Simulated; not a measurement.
# Zr2Au, ωPBEh: a self-consistent calculation at fixed positions

Program: an electronic-structure code (development build), plane waves with its own PAW datasets. The cell is a known structure type with other elements put in, at an estimated volume. It was generated, and needn't be a real material.

## Input

Lengths are in Å, energies in eV and positions fractional. Keys for the starting density, mixing and convergence are left out.

```yaml
crystal:
  lattice:
    - [0.0, 3.421317, 0.0]
    - [3.421317, 0.0, 0.0]
    - [1.710659, 1.710659, -5.631431]
  atoms:
    - { symbol: Zr, position: [0.3446, 0.3446, 0.3108] }
    - { symbol: Zr, position: [0.6554, 0.6554, 0.6892] }
    - { symbol: Au, position: [0.0, 0.0, 0.0] }
kpoints:
  mp_grid: { grid: [4, 4, 2], shift: [0, 0, 0] }
magnetization:
  spin_polarized: false
scf:
  occupations: { method: fermi_dirac, width: 0.0115 }
hamiltonian:
  pseudopotentials: { kind: paw }
  xc: wpbeh
basis:
  ecutwfc: 420
```

## Result

The hybrid ran on the mesh above. Its free energy and density were then corrected to a 6×6×3 mesh, by adding the change that a PBE run showed between the two meshes.

- Free energy: -21511.5501 eV per cell, -7170.5167 eV per atom (its zero depends on the PAW datasets)
- Valence electrons: 43
- k-points at the start of the run: 14
- Spin: not polarised

Electrons near each atom are the smooth valence density's integral over a sphere (radii in Å: Zr 1.40, Au 1.40). The spheres may overlap, only waves up to 11 Å⁻¹ are summed, and the values aren't ionic charges.

| Atom | Electrons |
|---|---|
| Zr 1 | 9.83 |
| Zr 2 | 9.83 |
| Au 3 | 17.98 |

Long-wave Fourier components of the smooth valence density, as its integral over the cell times exp(-iG·r), in electrons:

| h k l | d, Å | Re | Im |
|---|---|---|---|
| 0 0 1 | 5.631 | 9.21 | 0.00 |
| 0 1 0 | 3.274 | 5.46 | 0.00 |
| 0 1 1 | 3.274 | 5.46 | 0.00 |
| 1 0 0 | 3.274 | 5.46 | 0.00 |
| 1 0 1 | 3.274 | 5.46 | 0.00 |
| 0 0 2 | 2.816 | 3.39 | 0.00 |
| 0 1 2 | 2.529 | 18.8 | 0.00 |
| 0 1 -1 | 2.529 | 18.8 | 0.00 |
| 1 0 2 | 2.529 | 18.8 | 0.00 |
| 1 0 -1 | 2.529 | 18.8 | 0.00 |
| 1 1 1 | 2.419 | 18.0 | 0.00 |
| 1 -1 0 | 2.419 | 17.9 | 0.00 |
| 1 1 0 | 2.223 | 5.52 | 0.00 |
| 1 1 2 | 2.223 | 5.52 | 0.00 |

This state isn't known to be the ground state.
